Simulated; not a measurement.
# O4Rb2Sm2, r2SCAN: a self-consistent calculation at fixed positions

Program: an electronic-structure code (development build), plane waves with its own PAW datasets. The cell is strained, with displaced atoms. It was generated, and needn't be a real material.

## Input

Lengths are in Å, energies in eV and positions fractional. Keys for the starting density, mixing and convergence are left out.

```yaml
crystal:
  lattice:
    - [5.438244, 3.164548, 0.091009]
    - [-1.766016, 3.083605, 0.063088]
    - [1.838054, 1.201516, 6.548966]
  atoms:
    - { symbol: O, position: [0.293454, 0.491812, 0.68917] }
    - { symbol: O, position: [0.771483, 0.986411, 0.644197] }
    - { symbol: O, position: [0.199808, 0.009328, 0.338037] }
    - { symbol: O, position: [0.701958, 0.482613, 0.346652] }
    - { symbol: Rb, position: [0.027606, 0.011739, 0.002567] }
    - { symbol: Rb, position: [0.505797, 0.534354, 0.991644] }
    - { symbol: Sm, position: [0.992912, 0.542174, 0.500797] }
    - { symbol: Sm, position: [0.495802, 0.995213, 0.508065] }
kpoints:
  mp_grid: { grid: [3, 5, 3], shift: [0.0, 0.0, 0.0] }
magnetization:
  spin_polarized: false
scf:
  occupations: { method: fermi_dirac }
  lower_state_search: standard
hamiltonian:
  pseudopotentials: { kind: paw }
  xc: r2scan
basis:
  ecutwfc: 500
```

## Result

- Free energy: -25347.3565 eV per cell, -3168.4196 eV per atom (its zero depends on the PAW datasets)
- Energy extrapolated to zero smearing: -25347.1103 eV per cell
- Valence electrons: 74
- k-points at the start of the run: 23
- Spin: not polarised

Electrons near each atom are the smooth valence density's integral over a sphere (radii in Å: O 0.95, Rb 1.40, Sm 1.40). The spheres may overlap, only waves up to 11 Å⁻¹ are summed, and the values aren't ionic charges.

| Atom | Electrons |
|---|---|
| O 1 | 5.68 |
| O 2 | 5.74 |
| O 3 | 5.70 |
| O 4 | 5.69 |
| Rb 5 | 7.51 |
| Rb 6 | 7.50 |
| Sm 7 | 13.90 |
| Sm 8 | 13.89 |

Long-wave Fourier components of the smooth valence density, as its integral over the cell times exp(-iG·r), in electrons:

| h k l | d, Å | Re | Im |
|---|---|---|---|
| 0 0 1 | 6.513 | -24.8 | 1.26 |
| 1 0 0 | 5.938 | -0.83 | -0.58 |
| 1 0 1 | 5.360 | 0.57 | -4.85 |
| 1 0 -1 | 3.805 | -0.43 | -0.77 |
| 0 1 0 | 3.552 | 0.43 | 2.96 |
| 1 0 2 | 3.363 | 1.87 | 2.72 |
| 0 0 2 | 3.257 | 19.1 | 0.09 |
| 0 1 1 | 3.165 | -2.00 | -2.48 |
| 2 0 1 | 3.119 | -8.73 | -2.03 |
| 0 1 -1 | 3.073 | -0.30 | -0.99 |
| 1 -1 0 | 3.055 | -3.59 | -2.24 |
| 1 1 0 | 3.042 | -4.77 | -0.27 |
| 1 1 1 | 2.995 | 7.93 | -4.95 |
| 2 0 0 | 2.969 | 9.29 | -2.18 |

This state isn't known to be the ground state.
